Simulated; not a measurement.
# S8Tl4Au2P2, a composed functional: a self-consistent calculation at fixed positions

Program: an electronic-structure code (development build), plane waves with its own PAW datasets. The cell is strained, with displaced atoms. It was generated, and needn't be a real material.

## Input

Lengths are in Å, energies in eV and positions fractional. Keys for the starting density, mixing and convergence are left out.

```yaml
crystal:
  lattice:
    - [6.333236, 0.026144, 0.012943]
    - [0.026994, 6.555531, 0.089948]
    - [-0.585293, 0.12122, 8.991458]
  atoms:
    - { symbol: S, position: [0.845408, 0.500437, 0.243581] }
    - { symbol: S, position: [0.127426, 0.98903, 0.765975] }
    - { symbol: S, position: [0.10065, 0.50496, 0.757939] }
    - { symbol: S, position: [0.850676, 0.009535, 0.248238] }
    - { symbol: Tl, position: [0.404606, 0.271165, 0.159309] }
    - { symbol: Tl, position: [0.54693, 0.757701, 0.866249] }
    - { symbol: S, position: [0.291734, 0.256549, 0.501256] }
    - { symbol: S, position: [0.68607, 0.710098, 0.483172] }
    - { symbol: Au, position: [0.017783, 0.490504, 0.014153] }
    - { symbol: Au, position: [0.002483, 0.987736, 0.004507] }
    - { symbol: P, position: [0.299294, 0.248696, 0.740068] }
    - { symbol: P, position: [0.679807, 0.77366, 0.252276] }
    - { symbol: Tl, position: [0.78607, 0.240726, 0.52485] }
    - { symbol: Tl, position: [0.249608, 0.756007, 0.459651] }
    - { symbol: S, position: [0.576502, 0.231323, 0.845242] }
    - { symbol: S, position: [0.449855, 0.774016, 0.137536] }
kpoints:
  mp_grid: { grid: [3, 3, 2], shift: [0.5, 0.0, 0.5] }
magnetization:
  spin_polarized: false
scf:
  occupations: { method: cold, width: 0.0134 }
  lower_state_search: "off"
hamiltonian:
  pseudopotentials: { kind: paw }
  xc: { exchange: r2scan, correlation: pbesol }
basis:
  ecutwfc: 500
```

## Result

- Free energy: -81042.4078 eV per cell, -5065.1505 eV per atom (its zero depends on the PAW datasets)
- Energy extrapolated to zero smearing: -81042.4078 eV per cell
- Valence electrons: 148
- k-points at the start of the run: 9
- Spin: not polarised

Electrons near each atom are the smooth valence density's integral over a sphere (radii in Å: S 1.32, Tl 1.40, Au 1.40, P 1.39). The spheres may overlap, only waves up to 11 Å⁻¹ are summed, and the values aren't ionic charges.

| Atom | Electrons |
|---|---|
| S 1 | 5.54 |
| S 2 | 5.57 |
| S 3 | 5.46 |
| S 4 | 5.71 |
| Tl 5 | 11.15 |
| Tl 6 | 11.23 |
| S 7 | 5.38 |
| S 8 | 5.45 |
| Au 9 | 17.86 |
| Au 10 | 17.85 |
| P 11 | 5.56 |
| P 12 | 6.43 |
| Tl 13 | 11.18 |
| Tl 14 | 11.19 |
| S 15 | 5.55 |
| S 16 | 5.97 |

Long-wave Fourier components of the smooth valence density, as the integral over the cell of the density times exp(-iG·r), in electrons:

| h k l | d, Å | Re | Im |
|---|---|---|---|
| 0 0 1 | 8.990 | 23.1 | -4.57 |
| 0 1 0 | 6.553 | 0.54 | 0.40 |
| 1 0 0 | 6.321 | 14.6 | -3.36 |
| 0 1 1 | 5.366 | 2.75 | 4.62 |
| 1 0 -1 | 5.331 | 11.0 | -3.10 |
| 0 1 -1 | 5.228 | -1.03 | 0.46 |
| 1 0 1 | 5.024 | 22.7 | -2.32 |
| 1 1 0 | 4.572 | 0.55 | -2.62 |
| 1 -1 0 | 4.527 | -1.31 | 5.57 |
| 0 0 2 | 4.495 | 26.2 | 0.10 |
| 1 -1 -1 | 4.152 | 15.9 | 4.51 |
| 1 1 -1 | 4.120 | -19.0 | 0.83 |
| 1 1 1 | 4.032 | -7.67 | 4.22 |
| 1 -1 1 | 3.943 | 7.69 | -1.14 |

This state isn't known to be the ground state.
